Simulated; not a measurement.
# Cl4Be2, PBE: a self-consistent calculation at fixed positions

Program: an electronic-structure code (development build), plane waves with its own PAW datasets. The cell is disordered. It was generated, and needn't be a real material.

## Input

Lengths are in Å, energies in eV and positions fractional. Keys for the starting density, mixing and convergence are left out.

```yaml
crystal:
  lattice:
    - [5.159538, 0.690453, -0.097469]
    - [0.17394, 4.693916, -1.128871]
    - [0.704698, -0.734082, 5.875069]
  atoms:
    - { symbol: Cl, position: [0.595683, 0.249423, 0.201706] }
    - { symbol: Cl, position: [0.266977, 0.640284, 0.650961] }
    - { symbol: Cl, position: [0.111679, 0.255236, 0.997145] }
    - { symbol: Cl, position: [0.277421, 0.822922, 0.234066] }
    - { symbol: Be, position: [0.583639, 0.099439, 0.661919] }
    - { symbol: Be, position: [0.747793, 0.649191, 0.850253] }
kpoints:
  mp_grid: { grid: [4, 4, 3], shift: [0.0, 0.5, 0.5] }
magnetization:
  spin_polarized: false
scf:
  occupations: { method: fermi_dirac }
  lower_state_search: "off"
hamiltonian:
  pseudopotentials: { kind: paw }
  xc: pbe
basis:
  ecutwfc: 420
```

## Result

- Free energy: -4499.1586 eV per cell, -749.8598 eV per atom (its zero depends on the PAW datasets)
- Energy extrapolated to zero smearing: -4499.0579 eV per cell
- Valence electrons: 32
- k-points at the start of the run: 24
- Spin: not polarised

Electrons near each atom are the smooth valence density's integral over a sphere (radii in Å: Cl 1.28, Be 1.31). The spheres may overlap, only waves up to 11 Å⁻¹ are summed, and the values aren't ionic charges.

| Atom | Electrons |
|---|---|
| Cl 1 | 6.02 |
| Cl 2 | 6.04 |
| Cl 3 | 6.03 |
| Cl 4 | 6.03 |
| Be 5 | 0.90 |
| Be 6 | 0.90 |

Long-wave Fourier components of the smooth valence density, as its integral over the cell times exp(-iG·r), in electrons:

| h k l | d, Å | Re | Im |
|---|---|---|---|
| 0 0 1 | 5.530 | 4.77 | -4.57 |
| 1 0 0 | 5.072 | -2.71 | -9.85 |
| 0 1 0 | 4.431 | -0.94 | -1.55 |
| 0 1 -1 | 4.313 | 4.76 | -3.00 |
| 1 0 1 | 4.058 | 3.89 | 3.93 |
| 1 1 0 | 3.752 | 6.24 | 0.33 |
| 1 0 -1 | 3.483 | 1.56 | -3.09 |
| 1 1 -1 | 3.436 | -2.72 | -0.69 |
| 1 -1 1 | 3.153 | -2.89 | 3.76 |
| 1 -1 0 | 3.035 | -5.77 | 1.29 |
| 0 1 1 | 2.968 | -1.16 | -8.68 |
| 0 1 -2 | 2.863 | -1.91 | -5.63 |
| 1 1 1 | 2.854 | -3.80 | -5.33 |
| 0 0 2 | 2.765 | -3.76 | -4.98 |

This state isn't known to be the ground state.
